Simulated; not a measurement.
# Sr2Te2, r2SCAN: a self-consistent calculation at fixed positions

Program: an electronic-structure code (development build), plane waves with its own PAW datasets. The cell is strained, with displaced atoms. It was generated, and needn't be a real material.

## Input

Lengths are in Å, energies in eV and positions fractional. Keys for the starting density, mixing and convergence are left out.

```yaml
crystal:
  lattice:
    - [-3.249455, -0.035748, 3.294945]
    - [3.198269, -0.043057, 3.24376]
    - [-0.007309, 6.6266, -0.078805]
  atoms:
    - { symbol: Sr, position: [0.949362, 0.980264, 0.976349] }
    - { symbol: Sr, position: [0.490977, 0.461237, 0.47172] }
    - { symbol: Te, position: [0.042361, 0.038486, 0.482397] }
    - { symbol: Te, position: [0.541477, 0.488535, 0.015261] }
kpoints:
  mp_grid: { grid: [4, 4, 3], shift: [0.0, 0.5, 0.0] }
magnetization:
  spin_polarized: false
scf:
  occupations: { method: fermi_dirac, width: 0.0111 }
  lower_state_search: "off"
hamiltonian:
  pseudopotentials: { kind: paw }
  xc: r2scan
basis:
  ecutwfc: 500
```

## Result

- Free energy: -21107.0382 eV per cell, -5276.7596 eV per atom (its zero depends on the PAW datasets)
- Energy extrapolated to zero smearing: -21107.0382 eV per cell
- Valence electrons: 52
- k-points at the start of the run: 24
- Spin: not polarised

Electrons near each atom are the smooth valence density's integral over a sphere (radii in Å: Sr 1.40, Te 1.40). The spheres may overlap, only waves up to 11 Å⁻¹ are summed, and the values aren't ionic charges.

| Atom | Electrons |
|---|---|
| Sr 1 | 8.06 |
| Sr 2 | 8.09 |
| Te 3 | 14.32 |
| Te 4 | 14.33 |

Long-wave Fourier components of the smooth valence density, as its integral over the cell times exp(-iG·r), in electrons:

| h k l | d, Å | Re | Im |
|---|---|---|---|
| 0 0 1 | 6.625 | 0.05 | -3.19 |
| 1 0 0 | 4.627 | -0.35 | 1.68 |
| 0 1 0 | 4.554 | -0.21 | -4.73 |
| 1 0 -1 | 3.821 | -10.2 | 6.37 |
| 0 1 -1 | 3.786 | -10.2 | 2.27 |
| 1 0 1 | 3.767 | -10.9 | 9.71 |
| 0 1 1 | 3.721 | -11.5 | 5.66 |
| 0 0 2 | 3.313 | 29.9 | 3.59 |
| 1 1 0 | 3.268 | 28.3 | -3.24 |
| 1 -1 0 | 3.224 | 29.4 | -3.51 |
| 1 1 -1 | 2.959 | 1.55 | 5.29 |
| 1 1 1 | 2.904 | 0.11 | 1.41 |
| 1 -1 1 | 2.901 | -1.07 | -3.07 |
| 1 -1 -1 | 2.896 | 0.10 | 0.85 |

This state isn't known to be the ground state.
